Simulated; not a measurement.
# Dy2Pd6B2, PBE: a self-consistent calculation at fixed positions

Program: an electronic-structure code (development build), plane waves with its own PAW datasets. The cell matches entry 1511090 of the Crystallography Open Database, at 0.964 times its volume per atom.

## Input

Lengths are in Å, energies in eV and positions fractional. Keys for the starting density, mixing and convergence are left out.

```yaml
crystal:
  lattice:
    - [4.0818187, 4.0818187, 0.0]
    - [0.0, 4.0818187, 4.0818187]
    - [4.0818187, 0.0, 4.0818187]
  atoms:
    - { symbol: Dy, position: [0.0, 0.0, 0.0] }
    - { symbol: Dy, position: [0.5, 0.5, 0.5] }
    - { symbol: Pd, position: [0.0, 0.5, 0.0] }
    - { symbol: Pd, position: [0.5, 0.0, 0.5] }
    - { symbol: Pd, position: [0.0, 0.0, 0.5] }
    - { symbol: Pd, position: [0.5, 0.5, 0.0] }
    - { symbol: Pd, position: [0.0, 0.5, 0.5] }
    - { symbol: Pd, position: [0.5, 0.0, 0.0] }
    - { symbol: B, position: [0.25, 0.25, 0.25] }
    - { symbol: B, position: [0.75, 0.75, 0.75] }
kpoints:
  mp_grid: { grid: [4, 4, 4], shift: [0.0, 0.0, 0.0] }
magnetization:
  spin_polarized: true
scf:
  occupations: { method: fermi_dirac }
hamiltonian:
  pseudopotentials: { kind: paw }
  xc: pbe
basis:
  ecutwfc: 420
```

## Result

- Free energy: -63363.4664 eV per cell, -6336.3466 eV per atom (its zero depends on the PAW datasets)
- Energy extrapolated to zero smearing: -63363.2409 eV per cell
- Valence electrons: 154
- k-points at the start of the run: 36 (the crystal's symmetry wasn't imposed)
- Spin: collinear
- Total spin moment of the cell: about 9.6 μB

Electrons near each atom are the smooth valence density's integral over a sphere (radii in Å: Dy 1.40, Pd 1.40, B 1.15). The spheres may overlap, only waves up to 11 Å⁻¹ are summed, and the values aren't ionic charges. The spin moments are the program's own, from other spheres that don't overlap.

| Atom | Electrons | Spin moment, μB |
|---|---|---|
| Dy 1 | 18.04 | 4.64 |
| Dy 2 | 18.04 | 4.64 |
| Pd 3 | 17.79 | 0.01 |
| Pd 4 | 17.79 | 0.01 |
| Pd 5 | 17.79 | 0.01 |
| Pd 6 | 17.79 | 0.01 |
| Pd 7 | 17.79 | 0.01 |
| Pd 8 | 17.79 | 0.01 |
| B 9 | 3.63 | 0.01 |
| B 10 | 3.63 | 0.01 |

Long-wave Fourier components of the smooth valence density, as its integral over the cell times exp(-iG·r), in electrons:

| h k l | d, Å | Re | Im |
|---|---|---|---|
| 0 1 1 | 4.082 | -1.81 | 0.00 |
| 1 0 1 | 4.082 | -1.81 | 0.00 |
| 1 1 0 | 4.082 | -1.81 | 0.00 |
| 0 1 -1 | 2.886 | 4.48 | 0.00 |
| 1 0 -1 | 2.886 | 4.48 | 0.00 |
| 1 1 2 | 2.886 | 4.48 | 0.00 |
| 1 -1 0 | 2.886 | 4.48 | 0.00 |
| 1 2 1 | 2.886 | 4.48 | 0.00 |
| 2 1 1 | 2.886 | 4.48 | 0.00 |
| 0 0 2 | 2.357 | 74.0 | 0.00 |
| 0 2 0 | 2.357 | 74.0 | 0.00 |
| 2 0 0 | 2.357 | 74.0 | 0.00 |
| 2 2 2 | 2.357 | 74.0 | 0.00 |
| 0 2 2 | 2.041 | 64.3 | 0.00 |

This state isn't known to be the ground state. An open f shell has many self-consistent states, and a run often ends in a higher one.
